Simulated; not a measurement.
# Pb2O7N2F2, PBE: a self-consistent calculation at fixed positions

Program: an electronic-structure code (development build), plane waves with its own PAW datasets. The cell is strained, with displaced atoms. It was generated, and needn't be a real material.

## Input

Lengths are in Å, energies in eV and positions fractional. Keys for the starting density, mixing and convergence are left out.

```yaml
crystal:
  lattice:
    - [-5.272689, 0.003942, 0.012066]
    - [-0.011454, 0.019399, 4.9791]
    - [-0.011466, 7.576047, 2.519306]
  atoms:
    - { symbol: Pb, position: [0.996913, 0.111793, 0.757795] }
    - { symbol: Pb, position: [0.997776, 0.874046, 0.243118] }
    - { symbol: O, position: [0.49603, 0.290031, 0.765762] }
    - { symbol: O, position: [0.50031, 0.056345, 0.235088] }
    - { symbol: O, position: [0.288662, 0.670237, 0.623888] }
    - { symbol: O, position: [0.70803, 0.303579, 0.370205] }
    - { symbol: O, position: [0.712913, 0.679849, 0.624252] }
    - { symbol: O, position: [0.28599, 0.309164, 0.372564] }
    - { symbol: "N", position: [0.498218, 0.550766, 0.677805] }
    - { symbol: "N", position: [0.501603, 0.224923, 0.325368] }
    - { symbol: F, position: [0.748306, 0.766586, 0.001631] }
    - { symbol: F, position: [0.259141, 0.771213, 0.000626] }
    - { symbol: O, position: [0.998397, 0.284408, 0.997466] }
kpoints:
  mp_grid: { grid: [4, 4, 3], shift: [0.0, 0.5, 0.0] }
magnetization:
  spin_polarized: false
scf:
  occupations: { method: fermi_dirac }
  lower_state_search: "off"
hamiltonian:
  pseudopotentials: { kind: paw }
  xc: pbe
basis:
  ecutwfc: 420
```

## Result

- Free energy: -30154.8054 eV per cell, -2319.6004 eV per atom (its zero depends on the PAW datasets)
- Energy extrapolated to zero smearing: -30154.6047 eV per cell
- Valence electrons: 94
- k-points at the start of the run: 24
- Spin: not polarised

Electrons near each atom are the smooth valence density's integral over a sphere (radii in Å: Pb 1.40, O 0.95, N 1.02, F 0.96). The spheres may overlap, only waves up to 11 Å⁻¹ are summed, and the values aren't ionic charges.

| Atom | Electrons |
|---|---|
| Pb 1 | 11.72 |
| Pb 2 | 11.72 |
| O 3 | 5.90 |
| O 4 | 5.89 |
| O 5 | 5.91 |
| O 6 | 5.93 |
| O 7 | 5.82 |
| O 8 | 5.82 |
| N 9 | 6.48 |
| N 10 | 6.51 |
| F 11 | 6.55 |
| F 12 | 6.54 |
| O 13 | 5.32 |

Long-wave Fourier components of the smooth valence density, as its integral over the cell times exp(-iG·r), in electrons:

| h k l | d, Å | Re | Im |
|---|---|---|---|
| 0 0 1 | 7.566 | 1.60 | -0.20 |
| 1 0 0 | 5.273 | 2.54 | 0.25 |
| 0 1 1 | 4.740 | 7.77 | -2.06 |
| 0 1 0 | 4.719 | 7.52 | -1.89 |
| 1 0 1 | 4.329 | 11.6 | 0.32 |
| 1 0 -1 | 4.323 | 11.2 | -0.01 |
| 0 0 2 | 3.783 | -14.9 | 0.21 |
| 0 1 2 | 3.557 | 9.23 | 17.3 |
| 1 1 1 | 3.534 | 12.2 | 3.41 |
| 0 1 -1 | 3.530 | 9.26 | 16.6 |
| 1 1 0 | 3.523 | 12.4 | 4.65 |
| 1 -1 -1 | 3.517 | 12.2 | -4.51 |
| 1 -1 0 | 3.509 | 12.6 | -3.59 |
| 1 0 2 | 3.076 | 1.23 | -0.20 |

This state isn't known to be the ground state.
